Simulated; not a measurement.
# Ag2TbIn, a composed functional: a self-consistent calculation at fixed positions

Program: an electronic-structure code (development build), plane waves with its own PAW datasets. The cell is a known structure type with other elements put in, at an estimated volume. It was generated, and needn't be a real material.

## Input

Lengths are in Å, energies in eV and positions fractional. Keys for the starting density, mixing and convergence are left out.

```yaml
crystal:
  lattice:
    - [0.0, 3.478349, 3.478349]
    - [3.478349, 0.0, 3.478349]
    - [3.478349, 3.478349, 0.0]
  atoms:
    - { symbol: Ag, position: [0.25, 0.25, 0.25] }
    - { symbol: Ag, position: [0.75, 0.75, 0.75] }
    - { symbol: Tb, position: [0.5, 0.5, 0.5] }
    - { symbol: In, position: [0.0, 0.0, 0.0] }
kpoints:
  mp_grid: { grid: [3, 3, 3], shift: [0, 0, 0] }
magnetization:
  spin_polarized: false
scf:
  occupations: { method: fermi_dirac }
hamiltonian:
  pseudopotentials: { kind: paw }
  xc:
    exchange: pbe
    correlation: pbe
    exx: { coeff: 0.109, omega: 0.294 }
basis:
  ecutwfc: 420
```

## Result

The hybrid ran on the mesh above. Its free energy and density were then corrected to a 5×5×5 mesh, by adding the change that a PBE run showed between the two meshes.

- Free energy: -30722.9041 eV per cell, -7680.7260 eV per atom (its zero depends on the PAW datasets)
- Valence electrons: 70
- Spin: not polarised

Electrons near each atom are the smooth valence density's integral over a sphere (radii in Å: Ag 1.40, Tb 1.40, In 1.40). The spheres may overlap, only waves up to 11 Å⁻¹ are summed, and the values aren't ionic charges.

| Atom | Electrons |
|---|---|
| Ag 1 | 18.14 |
| Ag 2 | 18.14 |
| Tb 3 | 16.83 |
| In 4 | 11.48 |

Long-wave Fourier components of the smooth valence density, as its integral over the cell times exp(-iG·r), in electrons:

| h k l | d, Å | Re | Im |
|---|---|---|---|
| 0 0 1 | 4.016 | -4.56 | 0.00 |
| 0 1 0 | 4.016 | -4.56 | 0.00 |
| 1 0 0 | 4.016 | -4.56 | 0.00 |
| 1 1 1 | 4.016 | -4.56 | 0.00 |
| 0 1 1 | 3.478 | -6.49 | 0.00 |
| 1 0 1 | 3.478 | -6.49 | 0.00 |
| 1 1 0 | 3.478 | -6.49 | 0.00 |
| 0 1 -1 | 2.460 | 37.1 | 0.00 |
| 1 0 -1 | 2.460 | 37.1 | 0.00 |
| 1 1 2 | 2.460 | 37.1 | 0.00 |
| 1 2 1 | 2.460 | 37.1 | 0.00 |
| 1 -1 0 | 2.460 | 37.1 | 0.00 |
| 2 1 1 | 2.460 | 37.1 | 0.00 |
| 0 1 2 | 2.098 | -3.14 | 0.00 |

This state isn't known to be the ground state.
